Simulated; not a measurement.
# Ag2YIn, PBE0: a self-consistent calculation at fixed positions

Program: an electronic-structure code (development build), plane waves with its own PAW datasets. The cell is strained, with displaced atoms. It was generated, and needn't be a real material.

## Input

Lengths are in Å, energies in eV and positions fractional. Keys for the starting density, mixing and convergence are left out.

```yaml
crystal:
  lattice:
    - [-0.047978, 3.563821, 3.573954]
    - [3.391834, 0.045488, 3.480488]
    - [3.376665, 3.455186, 0.060658]
  atoms:
    - { symbol: Ag, position: [0.264124, 0.244078, 0.246019] }
    - { symbol: Ag, position: [0.717787, 0.80311, 0.743045] }
    - { symbol: "Y", position: [0.528916, 0.481648, 0.504129] }
    - { symbol: In, position: [0.003953, 0.027529, 0.993919] }
kpoints:
  mp_grid: { grid: [3, 3, 3], shift: [0, 0, 0] }
magnetization:
  spin_polarized: false
scf:
  occupations: { method: fermi_dirac }
hamiltonian:
  pseudopotentials: { kind: paw }
  xc: pbe0
basis:
  ecutwfc: 420
```

## Result

The hybrid ran on the mesh above. Its free energy and density were then corrected to a 5×5×5 mesh, by adding the change that a PBE run showed between the two meshes.

- Free energy: -24639.6430 eV per cell, -6159.9107 eV per atom (its zero depends on the PAW datasets)
- Valence electrons: 62
- k-points at the start of the run: 14
- Spin: not polarised

Electrons near each atom are the smooth valence density's integral over a sphere (radii in Å: Ag 1.40, Y 1.40, In 1.40). The spheres may overlap, only waves up to 11 Å⁻¹ are summed, and the values aren't ionic charges.

| Atom | Electrons |
|---|---|
| Ag 1 | 18.18 |
| Ag 2 | 18.20 |
| Y 3 | 8.87 |
| In 4 | 11.50 |

Long-wave Fourier components of the smooth valence density, as the integral over the cell of the density times exp(-iG·r), in electrons:

| h k l | d, Å | Re | Im |
|---|---|---|---|
| 1 0 0 | 4.094 | -1.78 | 0.79 |
| 1 1 1 | 4.018 | 1.49 | -0.80 |
| 0 1 0 | 3.952 | 7.84 | -3.21 |
| 0 0 1 | 3.929 | 2.22 | 0.52 |
| 1 1 0 | 3.494 | -13.3 | 0.47 |
| 1 0 1 | 3.484 | -12.9 | -3.67 |
| 0 1 1 | 3.408 | -12.7 | 2.50 |
| 2 1 1 | 2.523 | 31.9 | -2.28 |
| 1 -1 0 | 2.458 | 29.6 | 3.86 |
| 1 0 -1 | 2.451 | 31.0 | -0.53 |
| 1 2 1 | 2.429 | 29.7 | -6.09 |
| 0 1 -1 | 2.415 | 29.9 | -4.46 |
| 1 1 2 | 2.414 | 30.7 | -1.66 |
| 2 1 0 | 2.136 | 3.79 | -0.41 |

This state isn't known to be the ground state.
